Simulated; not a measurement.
# Cl6Ru2, PBE +U: a self-consistent calculation at fixed positions

Program: an electronic-structure code (development build), plane waves with its own PAW datasets. The cell matches entry 1539543 of the Crystallography Open Database, at 1.017 times its volume per atom.

## Input

Lengths are in Å, energies in eV and positions fractional. Keys for the starting density, mixing and convergence are left out.

```yaml
crystal:
  lattice:
    - [6.158847, 0.0, 0.0]
    - [-3.079423, 5.333722, 0.0]
    - [0.0, 0.0, 5.684238]
  atoms:
    - { symbol: Cl, position: [0.31, 0.0, 0.25] }
    - { symbol: Cl, position: [0.31, 0.31, 0.75] }
    - { symbol: Cl, position: [0.0, 0.31, 0.25] }
    - { symbol: Cl, position: [0.69, 0.0, 0.75] }
    - { symbol: Cl, position: [0.69, 0.69, 0.25] }
    - { symbol: Cl, position: [0.0, 0.69, 0.75] }
    - { symbol: Ru, position: [0.0, 0.0, 0.0], spin: 2, spin_axis: [0.44721, 0.0, 0.89443] }
    - { symbol: Ru, position: [0.0, 0.0, 0.5], spin: 2, spin_axis: [0.44721, 0.0, -0.89443] }
kpoints:
  mp_grid: { grid: [4, 4, 3], shift: [0.0, 0.0, 0.0] }
magnetization:
  noncollinear: true
  spin_orbit: false
scf:
  occupations: { method: gaussian, width: 0.0679 }
hamiltonian:
  pseudopotentials: { kind: paw }
  xc: pbe
  hubbard:
    sites: [{ species: Ru, l: d, u_eff: 3.47 }]
    projectors: all-electron-ortho-atomic
basis:
  ecutwfc: 420
```

## Result

- Free energy: -18233.5259 eV per cell, -2279.1907 eV per atom (its zero depends on the PAW datasets)
- Energy extrapolated to zero smearing: -18233.5259 eV per cell
- Valence electrons: 74
- k-points at the start of the run: 14
- Spin: spinor wavefunctions
- Total spin moment of the cell: about (0.0, 0.0, 0.0) μB

Electrons near each atom are the smooth valence density's integral over a sphere (radii in Å: Cl 1.28, Ru 1.40). The spheres may overlap, only waves up to 11 Å⁻¹ are summed, and the values aren't ionic charges. The spin moments are the program's own, under a smooth weight round each atom that overlaps its neighbours', so an atom can show some of a neighbour's spin and they needn't add up to the total.

| Atom | Electrons | Spin moment (x, y, z), μB |
|---|---|---|
| Cl 1 | 6.24 | 0.00, 0.00, 0.00 |
| Cl 2 | 6.24 | 0.00, 0.00, 0.00 |
| Cl 3 | 6.24 | 0.00, 0.00, 0.00 |
| Cl 4 | 6.24 | 0.00, 0.00, 0.00 |
| Cl 5 | 6.24 | 0.00, 0.00, 0.00 |
| Cl 6 | 6.24 | 0.00, 0.00, 0.00 |
| Ru 7 | 15.19 | 0.00, 0.00, 0.62 |
| Ru 8 | 15.19 | 0.00, 0.00, -0.62 |

Eigenvalues of the Hubbard occupation matrices (spin and orbital together):

- Ru 7 4d: 0.24 0.41 0.41 0.46 0.46 0.92 0.99 0.99 0.99 0.99
- Ru 8 4d: 0.24 0.41 0.41 0.46 0.46 0.92 0.99 0.99 0.99 0.99

Long-wave Fourier components of the smooth valence density, as the integral over the cell of the density times exp(-iG·r), in electrons:

| h k l | d, Å | Re | Im |
|---|---|---|---|
| 0 1 0 | 5.334 | 29.5 | 0.00 |
| 1 0 0 | 5.334 | 29.5 | 0.00 |
| 1 -1 0 | 5.334 | 29.5 | 0.00 |
| 1 1 0 | 3.079 | 9.08 | 0.00 |
| 1 -2 0 | 3.079 | 9.08 | 0.00 |
| 2 -1 0 | 3.079 | 9.08 | 0.00 |
| 0 0 2 | 2.842 | -1.12 | 0.00 |
| 1 1 1 | 2.708 | -14.9 | 0.00 |
| 1 1 -1 | 2.708 | 14.9 | 0.00 |
| 1 -2 1 | 2.708 | -14.9 | 0.00 |
| 1 -2 -1 | 2.708 | 14.9 | 0.00 |
| 2 -1 1 | 2.708 | 14.9 | 0.00 |
| 2 -1 -1 | 2.708 | -14.9 | 0.00 |
| 0 2 0 | 2.667 | 13.9 | 0.00 |

This state isn't known to be the ground state.
